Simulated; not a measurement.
# YCl6LiK2, PBEsol: a self-consistent calculation at fixed positions

Program: an electronic-structure code (development build), plane waves with its own PAW datasets. The cell is a known structure type with other elements put in, at an estimated volume, with no exact symmetry. It was generated, and needn't be a real material.

## Input

Lengths are in Å, energies in eV and positions fractional. Keys for the starting density, mixing and convergence are left out.

```yaml
crystal:
  lattice:
    - [0.00335218, 5.05922587, 5.0159169]
    - [5.10198201, -0.00677472, 5.0260428]
    - [5.11865446, 5.08602422, -0.02344717]
  atoms:
    - { symbol: "Y", position: [4.1e-05, 0.999101, 0.99975] }
    - { symbol: Cl, position: [0.742034, 0.245599, 0.260357] }
    - { symbol: Cl, position: [0.246777, 0.745374, 0.257081] }
    - { symbol: Cl, position: [0.250925, 0.749749, 0.750781] }
    - { symbol: Cl, position: [0.754001, 0.246382, 0.751742] }
    - { symbol: Cl, position: [0.254774, 0.248011, 0.749274] }
    - { symbol: Cl, position: [0.747212, 0.749088, 0.253445] }
    - { symbol: Li, position: [0.498128, 0.497226, 0.49887] }
    - { symbol: K, position: [0.25135, 0.246955, 0.248858] }
    - { symbol: K, position: [0.74323, 0.759278, 0.747316] }
kpoints:
  mp_grid: { grid: [3, 3, 3], shift: [0.0, 0.0, 0.0] }
magnetization:
  spin_polarized: false
scf:
  occupations: { method: methfessel_paxton, width: 0.0242 }
  lower_state_search: "off"
hamiltonian:
  pseudopotentials: { kind: paw }
  xc: pbesol
basis:
  ecutwfc: 420
```

## Result

- Free energy: -13415.6662 eV per cell, -1341.5666 eV per atom (its zero depends on the PAW datasets)
- Energy extrapolated to zero smearing: -13415.6662 eV per cell
- Valence electrons: 74
- k-points at the start of the run: 14
- Spin: not polarised

Electrons near each atom are the smooth valence density's integral over a sphere (radii in Å: Y 1.40, Cl 1.28, Li 1.40, K 1.40). The spheres may overlap, only waves up to 11 Å⁻¹ are summed, and the values aren't ionic charges.

| Atom | Electrons |
|---|---|
| Y 1 | 9.03 |
| Cl 2 | 6.24 |
| Cl 3 | 6.25 |
| Cl 4 | 6.25 |
| Cl 5 | 6.26 |
| Cl 6 | 6.26 |
| Cl 7 | 6.26 |
| Li 8 | 2.70 |
| K 9 | 7.78 |
| K 10 | 7.78 |

Long-wave Fourier components of the smooth valence density, as its integral over the cell times exp(-iG·r), in electrons:

| h k l | d, Å | Re | Im |
|---|---|---|---|
| 0 0 1 | 5.883 | 5.37 | 0.00 |
| 0 1 0 | 5.857 | 6.88 | 0.00 |
| 1 1 1 | 5.846 | 6.17 | -0.04 |
| 1 0 0 | 5.841 | 5.42 | -0.04 |
| 0 1 1 | 5.109 | 7.59 | 0.44 |
| 1 0 1 | 5.076 | 7.57 | -0.32 |
| 1 1 0 | 5.033 | 7.49 | 0.79 |
| 1 1 2 | 3.608 | 11.0 | 0.86 |
| 1 -1 0 | 3.594 | 11.0 | 0.43 |
| 1 0 -1 | 3.590 | 11.0 | -0.25 |
| 0 1 -1 | 3.586 | 10.9 | -0.52 |
| 1 2 1 | 3.580 | 11.0 | 0.09 |
| 2 1 1 | 3.562 | 10.9 | 0.82 |
| 0 1 2 | 3.082 | 3.16 | -0.02 |

This state isn't known to be the ground state.
